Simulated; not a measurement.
# Cu2P2O8, r2SCAN +U: a self-consistent calculation at fixed positions

Program: an electronic-structure code (development build), plane waves with its own PAW datasets. The cell is a known structure type with other elements put in, at an estimated volume. It was generated, and needn't be a real material.

## Input

Lengths are in Å, energies in eV and positions fractional. Keys for the starting density, mixing and convergence are left out.

```yaml
crystal:
  lattice:
    - [0.0, 0.0, 6.6557028]
    - [-4.89093207, 4.89093207, 0.0]
    - [2.44546604, 2.44546604, -3.3278514]
  atoms:
    - { symbol: Cu, position: [0.0, 0.0, 0.0] }
    - { symbol: Cu, position: [0.5, 0.5, 0.0] }
    - { symbol: P, position: [0.0, 0.25, 0.5] }
    - { symbol: P, position: [0.5, 0.75, 0.5] }
    - { symbol: O, position: [0.37895, 0.98905, 0.4979] }
    - { symbol: O, position: [0.87895, 0.48905, 0.4979] }
    - { symbol: O, position: [0.35905, 0.25105, 0.9781] }
    - { symbol: O, position: [0.85905, 0.75105, 0.9781] }
    - { symbol: O, position: [0.38105, 0.51095, 0.5021] }
    - { symbol: O, position: [0.88105, 0.01095, 0.5021] }
    - { symbol: O, position: [0.38095, 0.74895, 0.0219] }
    - { symbol: O, position: [0.88095, 0.24895, 0.0219] }
kpoints:
  mp_grid: { grid: [4, 3, 5], shift: [0.0, 0.0, 0.0] }
magnetization:
  spin_polarized: true
scf:
  occupations: { method: methfessel_paxton, width: 0.0118 }
hamiltonian:
  pseudopotentials: { kind: paw }
  xc: r2scan
  hubbard:
    projectors: all-electron-ortho-atomic
    sites: [{ species: Cu, l: d, u_eff: 5.36 }]
basis:
  ecutwfc: 500
```

## Result

- Free energy: -19313.4096 eV per cell, -1609.4508 eV per atom (its zero depends on the PAW datasets)
- Energy extrapolated to zero smearing: -19313.4096 eV per cell
- Valence electrons: 96
- k-points at the start of the run: 31
- Spin: collinear
- Total spin moment of the cell: about 4.0 μB

Electrons near each atom are the smooth valence density's integral over a sphere (radii in Å: Cu 1.40, P 1.39, O 0.95). The spheres may overlap, only waves up to 11 Å⁻¹ are summed, and the values aren't ionic charges. The spin moments are the program's own, from other spheres that don't overlap.

| Atom | Electrons | Spin moment, μB |
|---|---|---|
| Cu 1 | 19.04 | 0.80 |
| Cu 2 | 19.04 | 0.80 |
| P 3 | 5.37 | -0.03 |
| P 4 | 5.37 | -0.03 |
| O 5 | 5.53 | 0.28 |
| O 6 | 5.53 | 0.28 |
| O 7 | 5.53 | 0.28 |
| O 8 | 5.53 | 0.28 |
| O 9 | 5.53 | 0.28 |
| O 10 | 5.53 | 0.28 |
| O 11 | 5.53 | 0.28 |
| O 12 | 5.53 | 0.28 |

Long-wave Fourier components of the smooth valence density, as its integral over the cell times exp(-iG·r), in electrons:

| h k l | d, Å | Re | Im |
|---|---|---|---|
| 1 1 0 | 3.941 | 31.8 | -6.61 |
| 1 1 -1 | 3.941 | 31.8 | 6.61 |
| 1 -1 0 | 3.941 | 31.8 | 6.61 |
| 1 -1 -1 | 3.941 | 31.8 | -6.61 |
| 0 0 1 | 3.458 | 26.6 | 0.00 |
| 0 2 0 | 3.458 | 26.6 | 0.00 |
| 2 0 -1 | 3.328 | 23.9 | 0.00 |
| 0 2 1 | 2.446 | -2.00 | 0.00 |
| 0 2 -1 | 2.446 | -1.99 | 0.00 |
| 2 0 0 | 2.398 | 27.3 | 29.1 |
| 2 0 -2 | 2.398 | 27.3 | 29.1 |
| 2 2 -1 | 2.398 | 27.3 | -29.1 |
| 2 -2 -1 | 2.398 | 27.3 | -29.1 |
| 1 1 1 | 2.078 | 20.7 | -0.16 |

This state isn't known to be the ground state.
